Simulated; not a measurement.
# YV2O8K3, BLYP: a self-consistent calculation at fixed positions

Program: an electronic-structure code (development build), plane waves with its own PAW datasets. The cell is disordered. It was generated, and needn't be a real material.

## Input

Lengths are in Å, energies in eV and positions fractional. Keys for the starting density, mixing and convergence are left out.

```yaml
crystal:
  lattice:
    - [7.655705, 0.250114, -0.224294]
    - [-0.777605, 5.24665, 3.683416]
    - [-1.205799, -1.030779, 5.362]
  atoms:
    - { symbol: "Y", position: [0.737691, 0.872765, 0.193811] }
    - { symbol: V, position: [0.755906, 0.381771, 0.810401] }
    - { symbol: V, position: [0.097299, 0.146987, 0.191499] }
    - { symbol: O, position: [0.86333, 0.468434, 0.426587] }
    - { symbol: O, position: [0.604707, 0.996583, 0.483771] }
    - { symbol: O, position: [0.677073, 0.721817, 0.800252] }
    - { symbol: O, position: [0.777548, 0.281403, 0.266172] }
    - { symbol: O, position: [0.469902, 0.274811, 0.900221] }
    - { symbol: O, position: [0.449901, 0.051167, 0.790129] }
    - { symbol: O, position: [0.380675, 0.901134, 0.097873] }
    - { symbol: O, position: [0.258875, 0.24782, 0.654094] }
    - { symbol: K, position: [0.055503, 0.691276, 0.00299] }
    - { symbol: K, position: [0.467361, 0.404159, 0.285724] }
    - { symbol: K, position: [0.331358, 0.707335, 0.591358] }
kpoints:
  mp_grid: { grid: [3, 3, 4], shift: [0.5, 0.0, 0.0] }
magnetization:
  spin_polarized: false
scf:
  occupations: { method: fermi_dirac, width: 0.0223 }
  lower_state_search: "off"
hamiltonian:
  pseudopotentials: { kind: paw }
  xc: blyp
basis:
  ecutwfc: 420
```

## Result

- Free energy: -18864.0764 eV per cell, -1347.4340 eV per atom (its zero depends on the PAW datasets)
- Energy extrapolated to zero smearing: -18864.0563 eV per cell
- Valence electrons: 112
- k-points at the start of the run: 19
- Spin: not polarised

Electrons near each atom are the smooth valence density's integral over a sphere (radii in Å: Y 1.40, V 1.40, O 0.95, K 1.40). The spheres may overlap, only waves up to 11 Å⁻¹ are summed, and the values aren't ionic charges.

| Atom | Electrons |
|---|---|
| Y 1 | 8.69 |
| V 2 | 11.71 |
| V 3 | 11.61 |
| O 4 | 5.43 |
| O 5 | 5.36 |
| O 6 | 5.42 |
| O 7 | 5.37 |
| O 8 | 5.41 |
| O 9 | 5.34 |
| O 10 | 5.41 |
| O 11 | 5.35 |
| K 12 | 7.89 |
| K 13 | 7.93 |
| K 14 | 7.90 |

Long-wave Fourier components of the smooth valence density, as its integral over the cell times exp(-iG·r), in electrons:

| h k l | d, Å | Re | Im |
|---|---|---|---|
| 1 0 0 | 7.421 | -12.7 | 9.38 |
| 0 1 0 | 5.851 | 0.81 | -11.2 |
| 0 0 1 | 4.936 | 7.99 | -4.16 |
| 0 1 1 | 4.892 | 1.80 | -8.10 |
| 1 0 -1 | 4.617 | 4.49 | 13.0 |
| 1 -1 0 | 4.607 | -6.40 | -8.88 |
| 1 -1 -1 | 4.593 | -9.06 | -0.96 |
| 1 1 0 | 4.582 | -5.59 | -9.85 |
| 1 0 1 | 3.740 | 5.07 | -11.8 |
| 1 1 1 | 3.714 | 0.66 | -4.62 |
| 2 0 0 | 3.710 | -8.57 | 2.59 |
| 2 0 -1 | 3.350 | 11.9 | 2.09 |
| 2 -1 -1 | 3.346 | -1.32 | 7.13 |
| 0 1 -1 | 3.183 | 6.55 | 9.21 |

This state isn't known to be the ground state.
